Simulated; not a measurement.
# W2Se4, a composed functional: a self-consistent calculation at fixed positions

Program: an electronic-structure code (development build), plane waves with its own PAW datasets. The cell is a known structure type with other elements put in, at an estimated volume. It was generated, and needn't be a real material.

## Input

Lengths are in Å, energies in eV and positions fractional. Keys for the starting density, mixing and convergence are left out.

```yaml
crystal:
  lattice:
    - [1.66408268, 2.88227507, 0.0]
    - [-1.66408268, 2.88227507, 0.0]
    - [0.0, 0.0, 13.08241353]
  atoms:
    - { symbol: W, position: [0.33333, 0.33334, 0.25] }
    - { symbol: W, position: [0.66667, 0.66666, 0.75] }
    - { symbol: Se, position: [0.33333, 0.33334, 0.62] }
    - { symbol: Se, position: [0.66667, 0.66666, 0.12] }
    - { symbol: Se, position: [0.33333, 0.33334, 0.88] }
    - { symbol: Se, position: [0.66667, 0.66666, 0.38] }
kpoints:
  mp_grid: { grid: [6, 6, 2], shift: [0.0, 0.0, 0.5] }
magnetization:
  spin_polarized: false
scf:
  occupations: { method: fermi_dirac, width: 0.0844 }
  lower_state_search: "off"
hamiltonian:
  pseudopotentials: { kind: paw }
  xc: { exchange: slater, correlation: vwn5 }
basis:
  ecutwfc: 420
```

## Result

- Free energy: -41799.3482 eV per cell, -6966.5580 eV per atom (its zero depends on the PAW datasets)
- Energy extrapolated to zero smearing: -41799.3481 eV per cell
- Valence electrons: 92
- k-points at the start of the run: 7
- Spin: not polarised

Electrons near each atom are the smooth valence density's integral over a sphere (radii in Å: W 1.40, Se 1.40). The spheres may overlap, only waves up to 11 Å⁻¹ are summed, and the values aren't ionic charges.

| Atom | Electrons |
|---|---|
| W 1 | 12.53 |
| W 2 | 12.53 |
| Se 3 | 15.17 |
| Se 4 | 15.17 |
| Se 5 | 15.17 |
| Se 6 | 15.17 |

Long-wave Fourier components of the smooth valence density, as its integral over the cell times exp(-iG·r), in electrons:

| h k l | d, Å | Re | Im |
|---|---|---|---|
| 0 0 2 | 6.541 | -20.4 | 0.00 |
| 0 0 4 | 3.271 | -29.4 | 0.00 |
| 1 1 0 | 2.882 | -28.2 | 0.00 |
| 0 1 0 | 2.882 | -28.2 | 0.00 |
| 1 0 0 | 2.882 | -28.2 | 0.00 |
| 1 1 1 | 2.815 | -13.0 | 0.00 |
| 1 1 -1 | 2.815 | 13.0 | 0.00 |
| 0 1 1 | 2.815 | 13.0 | 0.00 |
| 0 1 -1 | 2.815 | -13.0 | 0.00 |
| 1 0 1 | 2.815 | 13.0 | 0.00 |
| 1 0 -1 | 2.815 | -13.0 | 0.00 |
| 1 1 2 | 2.638 | 4.90 | 0.00 |
| 1 1 -2 | 2.638 | 4.90 | 0.00 |
| 0 1 2 | 2.638 | 4.90 | 0.00 |

This state isn't known to be the ground state.
